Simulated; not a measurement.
# I, r2SCAN: a self-consistent calculation at fixed positions

Program: an electronic-structure code (development build), plane waves with its own PAW datasets. The cell is a known structure type with other elements put in, at an estimated volume. It was generated, and needn't be a real material.

## Input

Lengths are in Å, energies in eV and positions fractional. Keys for the starting density, mixing and convergence are left out.

```yaml
crystal:
  lattice:
    - [-2.320732, 2.320732, 2.320732]
    - [2.320732, -2.320732, 2.320732]
    - [2.320732, 2.320732, -2.320732]
  atoms:
    - { symbol: I, position: [0.0, 0.0, 0.0] }
kpoints:
  mp_grid: { grid: [6, 6, 6], shift: [0.0, 0.0, 0.0] }
magnetization:
  spin_polarized: false
scf:
  occupations: { method: fermi_dirac }
  lower_state_search: "off"
hamiltonian:
  pseudopotentials: { kind: paw }
  xc: r2scan
basis:
  ecutwfc: 500
```

## Result

- Free energy: -7527.3632 eV per cell, -7527.3632 eV per atom (its zero depends on the PAW datasets)
- Energy extrapolated to zero smearing: -7527.3233 eV per cell
- Valence electrons: 17
- k-points at the start of the run: 16
- Spin: not polarised

Electrons near each atom are the smooth valence density's integral over a sphere (radii in Å: I 1.40). The spheres may overlap, only waves up to 11 Å⁻¹ are summed, and the values aren't ionic charges.

| Atom | Electrons |
|---|---|
| I 1 | 14.83 |

Long-wave Fourier components of the smooth valence density, as its integral over the cell times exp(-iG·r), in electrons:

| h k l | d, Å | Re | Im |
|---|---|---|---|
| 1 0 -1 | 3.282 | 10.8 | 0.00 |
| 1 -1 0 | 3.282 | 10.8 | 0.00 |
| 0 0 1 | 3.282 | 10.8 | 0.00 |
| 0 1 0 | 3.282 | 10.8 | 0.00 |
| 0 1 -1 | 3.282 | 10.8 | 0.00 |
| 1 0 0 | 3.282 | 10.8 | 0.00 |
| 1 -1 -1 | 2.321 | 7.76 | 0.00 |
| 1 1 -1 | 2.321 | 7.76 | 0.00 |
| 1 -1 1 | 2.321 | 7.76 | 0.00 |
| 1 0 -2 | 1.895 | 6.03 | 0.00 |
| 1 1 -2 | 1.895 | 6.03 | 0.00 |
| 1 -2 0 | 1.895 | 6.03 | 0.00 |
| 1 -2 1 | 1.895 | 6.03 | 0.00 |
| 2 0 -1 | 1.895 | 6.03 | 0.00 |

This state isn't known to be the ground state.
